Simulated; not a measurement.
# Cu2H2, a composed functional: a self-consistent calculation at fixed positions

Program: an electronic-structure code (development build), plane waves with its own PAW datasets. The cell matches entry 9008866 of the Crystallography Open Database, at 1.011 times its volume per atom.

## Input

Lengths are in Å, energies in eV and positions fractional. Keys for the starting density, mixing and convergence are left out.

```yaml
crystal:
  lattice:
    - [1.451958, 2.514864, 0.0]
    - [-1.451958, 2.514864, 0.0]
    - [0.0, 0.0, 4.63141]
  atoms:
    - { symbol: Cu, position: [0.33333, 0.33334, 0.0] }
    - { symbol: Cu, position: [0.66666, 0.66667, 0.5] }
    - { symbol: H, position: [0.33333, 0.33334, 0.385] }
    - { symbol: H, position: [0.66666, 0.66667, 0.885] }
kpoints:
  mp_grid: { grid: [7, 7, 4], shift: [0.0, 0.0, 0.0] }
magnetization:
  spin_polarized: false
scf:
  occupations: { method: methfessel_paxton, width: 0.0219 }
  lower_state_search: "off"
hamiltonian:
  pseudopotentials: { kind: paw }
  xc: { exchange: { pbe: 0.36, rpw86: 0.64 }, correlation: pbesol }
basis:
  ecutwfc: 420
```

## Result

- Free energy: -13328.9174 eV per cell, -3332.2293 eV per atom (its zero depends on the PAW datasets)
- Energy extrapolated to zero smearing: -13328.9174 eV per cell
- Valence electrons: 40
- k-points at the start of the run: 24
- Spin: not polarised

Electrons near each atom are the smooth valence density's integral over a sphere (radii in Å: Cu 1.40, H 0.66). The spheres may overlap, only waves up to 11 Å⁻¹ are summed, and the values aren't ionic charges.

| Atom | Electrons |
|---|---|
| Cu 1 | 18.59 |
| Cu 2 | 18.59 |
| H 3 | 0.74 |
| H 4 | 0.74 |

Long-wave Fourier components of the smooth valence density, as its integral over the cell times exp(-iG·r), in electrons:

| h k l | d, Å | Re | Im |
|---|---|---|---|
| 0 1 0 | 2.515 | -13.9 | 0.00 |
| 1 0 0 | 2.515 | -13.9 | 0.00 |
| 1 1 0 | 2.515 | -13.9 | 0.00 |
| 0 0 2 | 2.316 | 25.4 | 1.07 |
| 0 1 1 | 2.210 | -0.59 | -20.6 |
| 0 1 -1 | 2.210 | 0.59 | -20.6 |
| 1 0 1 | 2.210 | -0.59 | -20.6 |
| 1 0 -1 | 2.210 | 0.59 | -20.6 |
| 1 1 1 | 2.210 | 0.59 | 20.6 |
| 1 1 -1 | 2.210 | -0.59 | 20.6 |
| 0 1 2 | 1.704 | -9.96 | -0.34 |
| 0 1 -2 | 1.704 | -9.96 | 0.34 |
| 1 1 2 | 1.704 | -9.96 | -0.34 |
| 1 1 -2 | 1.704 | -9.96 | 0.34 |

This state isn't known to be the ground state.
